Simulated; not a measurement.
# I8Ti2, r2SCAN +U: a self-consistent calculation at fixed positions

Program: an electronic-structure code (development build), plane waves with its own PAW datasets. The cell is strained, with displaced atoms. It was generated, and needn't be a real material.

## Input

Lengths are in Å, energies in eV and positions fractional. Keys for the starting density, mixing and convergence are left out.

```yaml
crystal:
  lattice:
    - [6.626471, 4.024105, -0.037486]
    - [6.662301, -4.082755, 0.002555]
    - [0.096352, 0.033664, -6.918943]
  atoms:
    - { symbol: I, position: [0.236459, 0.981126, 0.552158] }
    - { symbol: I, position: [0.932136, 0.743286, 0.909077] }
    - { symbol: I, position: [0.768958, 0.995924, 0.3693] }
    - { symbol: I, position: [0.974615, 0.269398, 0.094742] }
    - { symbol: I, position: [0.462492, 0.256097, 0.900154] }
    - { symbol: I, position: [0.790429, 0.465042, 0.604753] }
    - { symbol: I, position: [0.505693, 0.696528, 0.111816] }
    - { symbol: I, position: [0.288045, 0.503121, 0.434537] }
    - { symbol: Ti, position: [0.319895, 0.658789, 0.753964] }
    - { symbol: Ti, position: [0.65233, 0.329765, 0.268545] }
kpoints:
  mp_grid: { grid: [3, 3, 3], shift: [0.0, 0.0, 0.0] }
magnetization:
  spin_polarized: false
scf:
  occupations: { method: fermi_dirac, width: 0.0326 }
  lower_state_search: "off"
hamiltonian:
  pseudopotentials: { kind: paw }
  xc: r2scan
  hubbard:
    projectors: all-electron-ortho-atomic
    sites: [{ species: Ti, l: d, u_eff: 2.59 }]
basis:
  ecutwfc: 500
```

## Result

- Free energy: -65234.6954 eV per cell, -6523.4695 eV per atom (its zero depends on the PAW datasets)
- Energy extrapolated to zero smearing: -65234.6954 eV per cell
- Valence electrons: 160
- k-points at the start of the run: 14
- Spin: not polarised

Electrons near each atom are the smooth valence density's integral over a sphere (radii in Å: I 1.40, Ti 1.40). The spheres may overlap, only waves up to 11 Å⁻¹ are summed, and the values aren't ionic charges.

| Atom | Electrons |
|---|---|
| I 1 | 15.08 |
| I 2 | 15.04 |
| I 3 | 15.17 |
| I 4 | 15.13 |
| I 5 | 15.07 |
| I 6 | 15.05 |
| I 7 | 15.13 |
| I 8 | 15.19 |
| Ti 9 | 10.44 |
| Ti 10 | 10.76 |

Eigenvalues of the Hubbard occupation matrices (for one spin):

- Ti 9 3d: 0.14 0.16 0.17 0.35 0.40
- Ti 10 3d: 0.12 0.18 0.22 0.35 0.42

Long-wave Fourier components of the smooth valence density, as its integral over the cell times exp(-iG·r), in electrons:

| h k l | d, Å | Re | Im |
|---|---|---|---|
| 0 1 0 | 6.948 | -18.5 | -2.04 |
| 0 0 1 | 6.918 | -2.32 | -4.11 |
| 1 0 0 | 6.893 | -8.19 | 4.79 |
| 1 1 0 | 6.643 | 23.7 | 1.04 |
| 1 0 1 | 4.925 | 16.6 | 12.7 |
| 0 1 1 | 4.903 | -17.6 | -5.19 |
| 0 1 -1 | 4.902 | 8.60 | 6.17 |
| 1 0 -1 | 4.842 | -18.1 | 4.39 |
| 1 1 1 | 4.832 | -13.9 | -7.58 |
| 1 1 -1 | 4.753 | -7.97 | 11.4 |
| 1 -1 0 | 4.053 | -0.99 | 0.46 |
| 1 2 0 | 3.901 | -10.4 | 3.66 |
| 2 1 0 | 3.872 | -14.4 | -15.4 |
| 1 -1 1 | 3.512 | 42.1 | -1.54 |

This state isn't known to be the ground state.
